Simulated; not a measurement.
# Y2H6O6, a composed functional: a self-consistent calculation at fixed positions

Program: an electronic-structure code (development build), plane waves with its own PAW datasets. The cell is a known structure type with other elements put in, then strained and with its atoms displaced. It was generated, and needn't be a real material.

## Input

Lengths are in Å, energies in eV and positions fractional. Keys for the starting density, mixing and convergence are left out.

```yaml
crystal:
  lattice:
    - [6.254566, 0.002204, -0.003985]
    - [-3.125374, 5.518447, -0.041482]
    - [-0.002267, -0.028566, 3.608619]
  atoms:
    - { symbol: "Y", position: [0.34887, 0.684408, 0.257944] }
    - { symbol: "Y", position: [0.645546, 0.337375, 0.761631] }
    - { symbol: H, position: [0.279522, 0.133613, 0.232231] }
    - { symbol: H, position: [0.121022, 0.26619, 0.748286] }
    - { symbol: H, position: [0.850363, 0.144685, 0.246147] }
    - { symbol: H, position: [0.712971, 0.828026, 0.764728] }
    - { symbol: H, position: [0.870421, 0.713179, 0.237339] }
    - { symbol: H, position: [0.153403, 0.864381, 0.749321] }
    - { symbol: O, position: [0.400155, 0.301611, 0.228766] }
    - { symbol: O, position: [0.075072, 0.393916, 0.772276] }
    - { symbol: O, position: [0.697621, 0.076804, 0.263262] }
    - { symbol: O, position: [0.591797, 0.66826, 0.754307] }
    - { symbol: O, position: [0.917249, 0.605997, 0.256074] }
    - { symbol: O, position: [0.300429, 0.907792, 0.724201] }
kpoints:
  mp_grid: { grid: [4, 3, 5], shift: [0.5, 0.0, 0.5] }
magnetization:
  spin_polarized: false
scf:
  occupations: { method: fermi_dirac }
  lower_state_search: "off"
hamiltonian:
  pseudopotentials: { kind: paw }
  xc: { exchange: { rpw86: 0.87, pbe: 0.13 }, correlation: pbe }
basis:
  ecutwfc: 420
```

## Result

- Free energy: -11305.6111 eV per cell, -807.5437 eV per atom (its zero depends on the PAW datasets)
- Energy extrapolated to zero smearing: -11305.6111 eV per cell
- Valence electrons: 64
- k-points at the start of the run: 30
- Spin: not polarised

Electrons near each atom are the smooth valence density's integral over a sphere (radii in Å: Y 1.40, H 0.66, O 0.95). The spheres may overlap, only waves up to 11 Å⁻¹ are summed, and the values aren't ionic charges.

| Atom | Electrons |
|---|---|
| Y 1 | 8.80 |
| Y 2 | 8.85 |
| H 3 | 1.09 |
| H 4 | 1.02 |
| H 5 | 1.48 |
| H 6 | 1.20 |
| H 7 | 1.38 |
| H 8 | 1.53 |
| O 9 | 5.91 |
| O 10 | 5.82 |
| O 11 | 5.99 |
| O 12 | 5.96 |
| O 13 | 5.96 |
| O 14 | 6.03 |

Long-wave Fourier components of the smooth valence density, as its integral over the cell times exp(-iG·r), in electrons:

| h k l | d, Å | Re | Im |
|---|---|---|---|
| 0 1 0 | 5.519 | -9.88 | 0.57 |
| 1 0 0 | 5.443 | -11.2 | -0.15 |
| 1 -1 0 | 5.440 | -9.19 | -1.15 |
| 0 0 1 | 3.608 | 0.39 | -0.07 |
| 1 1 0 | 3.172 | 1.07 | -1.13 |
| 1 -2 0 | 3.170 | -0.48 | 2.16 |
| 2 -1 0 | 3.127 | -2.33 | 1.74 |
| 0 1 -1 | 3.042 | -3.09 | -0.08 |
| 1 0 -1 | 3.020 | 0.08 | 0.44 |
| 1 -1 1 | 3.016 | 3.05 | 0.93 |
| 0 1 1 | 2.998 | -0.25 | -3.42 |
| 1 -1 -1 | 2.998 | -0.33 | -0.84 |
| 1 0 1 | 2.995 | 0.10 | -0.01 |
| 0 2 0 | 2.760 | -6.40 | -0.17 |

This state isn't known to be the ground state.
